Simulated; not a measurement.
# Sn8Pd2, PBE: a self-consistent calculation at fixed positions

Program: an electronic-structure code (development build), plane waves with its own PAW datasets. The cell is a slab in vacuum. It was generated, and needn't be a real material.

## Input

Lengths are in Å, energies in eV and positions fractional. Keys for the starting density, mixing and convergence are left out.

```yaml
crystal:
  lattice:
    - [6.347781, 0.0, 0.0]
    - [-3.181376, 5.641624, 0.0]
    - [0.0, 0.0, 19.262764]
  atoms:
    - { symbol: Sn, position: [0.820867, 0.269757, 0.157715] }
    - { symbol: Sn, position: [0.4429, 0.292052, 0.257928] }
    - { symbol: Sn, position: [0.275955, 0.23934, 0.084788] }
    - { symbol: Sn, position: [0.932742, 0.276578, 0.296123] }
    - { symbol: Pd, position: [0.976298, 0.965365, 0.185015] }
    - { symbol: Pd, position: [0.52063, 0.024287, 0.021874] }
    - { symbol: Sn, position: [0.657684, 0.782027, 0.076295] }
    - { symbol: Sn, position: [0.995804, 0.713463, 0.29493] }
    - { symbol: Sn, position: [0.226482, 0.79263, 0.139974] }
    - { symbol: Sn, position: [0.525089, 0.789087, 0.227695] }
kpoints:
  mp_grid: { grid: [3, 3, 1], shift: [0.5, 0.0, 0.0] }
magnetization:
  spin_polarized: false
scf:
  occupations: { method: fermi_dirac }
  lower_state_search: "off"
hamiltonian:
  pseudopotentials: { kind: paw }
  xc: pbe
basis:
  ecutwfc: 420
```

## Result

- Free energy: -62136.0817 eV per cell, -6213.6082 eV per atom (its zero depends on the PAW datasets)
- Energy extrapolated to zero smearing: -62136.0081 eV per cell
- Valence electrons: 148
- k-points at the start of the run: 5
- Spin: not polarised

Electrons near each atom are the smooth valence density's integral over a sphere (radii in Å: Sn 1.40, Pd 1.40). The spheres may overlap, only waves up to 11 Å⁻¹ are summed, and the values aren't ionic charges.

| Atom | Electrons |
|---|---|
| Sn 1 | 12.31 |
| Sn 2 | 12.14 |
| Sn 3 | 12.18 |
| Sn 4 | 12.28 |
| Pd 5 | 17.61 |
| Pd 6 | 17.28 |
| Sn 7 | 12.35 |
| Sn 8 | 12.21 |
| Sn 9 | 12.46 |
| Sn 10 | 12.41 |

Long-wave Fourier components of the smooth valence density, as its integral over the cell times exp(-iG·r), in electrons:

| h k l | d, Å | Re | Im |
|---|---|---|---|
| 0 0 1 | 19.263 | 58.5 | -108 |
| 0 0 2 | 9.631 | -36.7 | -52.4 |
| 0 0 3 | 6.421 | -6.54 | 5.83 |
| 0 1 0 | 5.642 | 30.9 | 0.42 |
| 1 -1 0 | 5.535 | -5.24 | 3.55 |
| 1 0 0 | 5.529 | -1.72 | 4.43 |
| 0 1 1 | 5.414 | 27.9 | -11.9 |
| 0 1 -1 | 5.414 | 26.0 | 16.4 |
| 1 -1 1 | 5.320 | -1.89 | 3.99 |
| 1 -1 -1 | 5.320 | -4.31 | 7.25 |
| 1 0 1 | 5.315 | -16.2 | -13.5 |
| 1 0 -1 | 5.315 | -23.3 | 11.7 |
| 0 1 2 | 4.868 | 15.5 | -23.0 |
| 0 1 -2 | 4.868 | 4.23 | 21.4 |

This state isn't known to be the ground state.
